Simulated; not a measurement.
# AsZn, r2SCAN: a self-consistent calculation at fixed positions

Program: an electronic-structure code (development build), plane waves with its own PAW datasets. The cell is a known structure type with other elements put in, at an estimated volume. It was generated, and needn't be a real material.

## Input

Lengths are in Å, energies in eV and positions fractional. Keys for the starting density, mixing and convergence are left out.

```yaml
crystal:
  lattice:
    - [0.0, 2.736394, 2.736394]
    - [2.736394, 0.0, 2.736394]
    - [2.736394, 2.736394, 0.0]
  atoms:
    - { symbol: As, position: [0.5, 0.5, 0.5] }
    - { symbol: Zn, position: [0.0, 0.0, 0.0] }
kpoints:
  mp_grid: { grid: [6, 6, 6], shift: [0.0, 0.0, 0.0] }
magnetization:
  spin_polarized: false
scf:
  occupations: { method: fermi_dirac }
  lower_state_search: "off"
hamiltonian:
  pseudopotentials: { kind: paw }
  xc: r2scan
basis:
  ecutwfc: 500
```

## Result

- Free energy: -8189.9945 eV per cell, -4094.9973 eV per atom (its zero depends on the PAW datasets)
- Energy extrapolated to zero smearing: -8189.9730 eV per cell
- Valence electrons: 27
- k-points at the start of the run: 16
- Spin: not polarised

Electrons near each atom are the smooth valence density's integral over a sphere (radii in Å: As 1.40, Zn 1.40). The spheres may overlap, only waves up to 11 Å⁻¹ are summed, and the values aren't ionic charges.

| Atom | Electrons |
|---|---|
| As 1 | 13.88 |
| Zn 2 | 11.08 |

Long-wave Fourier components of the smooth valence density, as its integral over the cell times exp(-iG·r), in electrons:

| h k l | d, Å | Re | Im |
|---|---|---|---|
| 0 0 1 | 3.160 | -1.74 | 0.00 |
| 0 1 0 | 3.160 | -1.74 | 0.00 |
| 1 0 0 | 3.160 | -1.74 | 0.00 |
| 1 1 1 | 3.160 | -1.74 | 0.00 |
| 0 1 1 | 2.736 | 17.3 | 0.00 |
| 1 0 1 | 2.736 | 17.3 | 0.00 |
| 1 1 0 | 2.736 | 17.3 | 0.00 |
| 0 1 -1 | 1.935 | 13.1 | 0.00 |
| 1 0 -1 | 1.935 | 13.1 | 0.00 |
| 1 1 2 | 1.935 | 13.1 | 0.00 |
| 1 2 1 | 1.935 | 13.1 | 0.00 |
| 1 -1 0 | 1.935 | 13.1 | 0.00 |
| 2 1 1 | 1.935 | 13.1 | 0.00 |
| 0 1 2 | 1.650 | -0.34 | 0.00 |

This state isn't known to be the ground state.
